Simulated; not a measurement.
# O6W2, PBE0: a self-consistent calculation at fixed positions

Program: an electronic-structure code (development build), plane waves with its own PAW datasets. The cell matches entry 1521534 of the Crystallography Open Database, at 1.000 times its volume per atom.

## Input

Lengths are in Å, energies in eV and positions fractional. Keys for the starting density, mixing and convergence are left out.

```yaml
crystal:
  lattice:
    - [5.558, 0.0, 0.0]
    - [0.0, 5.558, 0.0]
    - [0.0, 0.0, 3.745]
  atoms:
    - { symbol: O, position: [0.25, 0.25, 0.478] }
    - { symbol: O, position: [0.75, 0.75, 0.522] }
    - { symbol: W, position: [0.25, 0.25, 0.9271] }
    - { symbol: W, position: [0.75, 0.75, 0.0729] }
    - { symbol: O, position: [0.0, 0.0, 0.0] }
    - { symbol: O, position: [0.5, 0.0, 0.0] }
    - { symbol: O, position: [0.5, 0.5, 0.0] }
    - { symbol: O, position: [0.0, 0.5, 0.0] }
kpoints:
  mp_grid: { grid: [2, 2, 4], shift: [0, 0, 0] }
magnetization:
  spin_polarized: false
scf:
  occupations: { method: fermi_dirac }
hamiltonian:
  pseudopotentials: { kind: paw }
  xc: pbe0
basis:
  ecutwfc: 420
```

## Result

The hybrid ran on the mesh above. Its free energy and density were then corrected to a 3×3×5 mesh, by adding the change that a PBE run showed between the two meshes.

- Free energy: -24170.6722 eV per cell, -3021.3340 eV per atom (its zero depends on the PAW datasets)
- Valence electrons: 64
- k-points at the start of the run: 9
- Spin: not polarised

Electrons near each atom are the smooth valence density's integral over a sphere (radii in Å: O 0.95, W 1.40). The spheres may overlap, only waves up to 11 Å⁻¹ are summed, and the values aren't ionic charges.

| Atom | Electrons |
|---|---|
| O 1 | 5.96 |
| O 2 | 5.96 |
| W 3 | 13.34 |
| W 4 | 13.34 |
| O 5 | 5.75 |
| O 6 | 5.75 |
| O 7 | 5.75 |
| O 8 | 5.75 |

Long-wave Fourier components of the smooth valence density, as its integral over the cell times exp(-iG·r), in electrons:

| h k l | d, Å | Re | Im |
|---|---|---|---|
| 1 1 0 | 3.930 | -27.9 | 0.00 |
| 1 -1 0 | 3.930 | 27.9 | 0.00 |
| 0 0 1 | 3.745 | 25.6 | 0.00 |
| 0 1 1 | 3.106 | 5.25 | 0.00 |
| 0 1 -1 | 3.106 | -5.25 | 0.00 |
| 1 0 1 | 3.106 | 5.25 | 0.00 |
| 1 0 -1 | 3.106 | -5.25 | 0.00 |
| 0 2 0 | 2.779 | -4.25 | 0.00 |
| 2 0 0 | 2.779 | -4.25 | 0.00 |
| 1 1 1 | 2.711 | -2.82 | 0.00 |
| 1 1 -1 | 2.711 | -2.82 | 0.00 |
| 1 -1 1 | 2.711 | 2.82 | 0.00 |
| 1 -1 -1 | 2.711 | 2.82 | 0.00 |
| 0 2 1 | 2.232 | 12.3 | 0.00 |

This state isn't known to be the ground state.
